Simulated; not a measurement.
# Ni2, a composed functional: a self-consistent calculation at fixed positions

Program: an electronic-structure code (development build), plane waves with its own PAW datasets. The cell is a known structure type with other elements put in, at an estimated volume. It was generated, and needn't be a real material.

## Input

Lengths are in Å, energies in eV and positions fractional. Keys for the starting density, mixing and convergence are left out.

```yaml
crystal:
  lattice:
    - [2.679178, 0.0, 0.0]
    - [-1.339589, 2.320238, 0.0]
    - [0.0, 0.0, 4.269601]
  atoms:
    - { symbol: Ni, position: [0.33333, 0.66667, 0.25] }
    - { symbol: Ni, position: [0.66666, 0.33333, 0.75] }
kpoints:
  mp_grid: { grid: [5, 5, 3], shift: [0, 0, 0] }
magnetization:
  spin_polarized: false
scf:
  occupations: { method: fermi_dirac }
hamiltonian:
  pseudopotentials: { kind: paw }
  xc:
    exchange: pbe
    correlation: pbe
    exx: [{ coeff: 0.277, omega: 1.129 }, { coeff: 0.122 }]
basis:
  ecutwfc: 420
```

## Result

The hybrid ran on the mesh above. Its free energy and density were then corrected to a 8×8×4 mesh, by adding the change that a PBE run showed between the two meshes.

- Free energy: -11674.3566 eV per cell, -5837.1783 eV per atom (its zero depends on the PAW datasets)
- Valence electrons: 36
- k-points at the start of the run: 10
- Spin: not polarised

Electrons near each atom are the smooth valence density's integral over a sphere (radii in Å: Ni 1.38). The spheres may overlap, only waves up to 11 Å⁻¹ are summed, and the values aren't ionic charges.

| Atom | Electrons |
|---|---|
| Ni 1 | 17.50 |
| Ni 2 | 17.50 |

Long-wave Fourier components of the smooth valence density, as its integral over the cell times exp(-iG·r), in electrons:

| h k l | d, Å | Re | Im |
|---|---|---|---|
| 0 1 0 | 2.320 | -11.8 | 0.00 |
| 1 0 0 | 2.320 | -11.8 | 0.00 |
| 1 -1 0 | 2.320 | -11.8 | 0.00 |
| 0 0 2 | 2.135 | -22.1 | 0.00 |
| 0 1 1 | 2.039 | 18.5 | 0.00 |
| 0 1 -1 | 2.039 | -18.5 | 0.00 |
| 1 0 1 | 2.039 | -18.5 | 0.00 |
| 1 0 -1 | 2.039 | 18.5 | 0.00 |
| 1 -1 1 | 2.039 | 18.5 | 0.00 |
| 1 -1 -1 | 2.039 | -18.5 | 0.00 |
| 0 1 2 | 1.571 | 8.36 | 0.00 |
| 0 1 -2 | 1.571 | 8.36 | 0.00 |
| 1 0 2 | 1.571 | 8.36 | 0.00 |
| 1 0 -2 | 1.571 | 8.36 | 0.00 |

A later search on this cell and these settings reached a state 17 meV per atom lower, so the state above isn't the ground state.
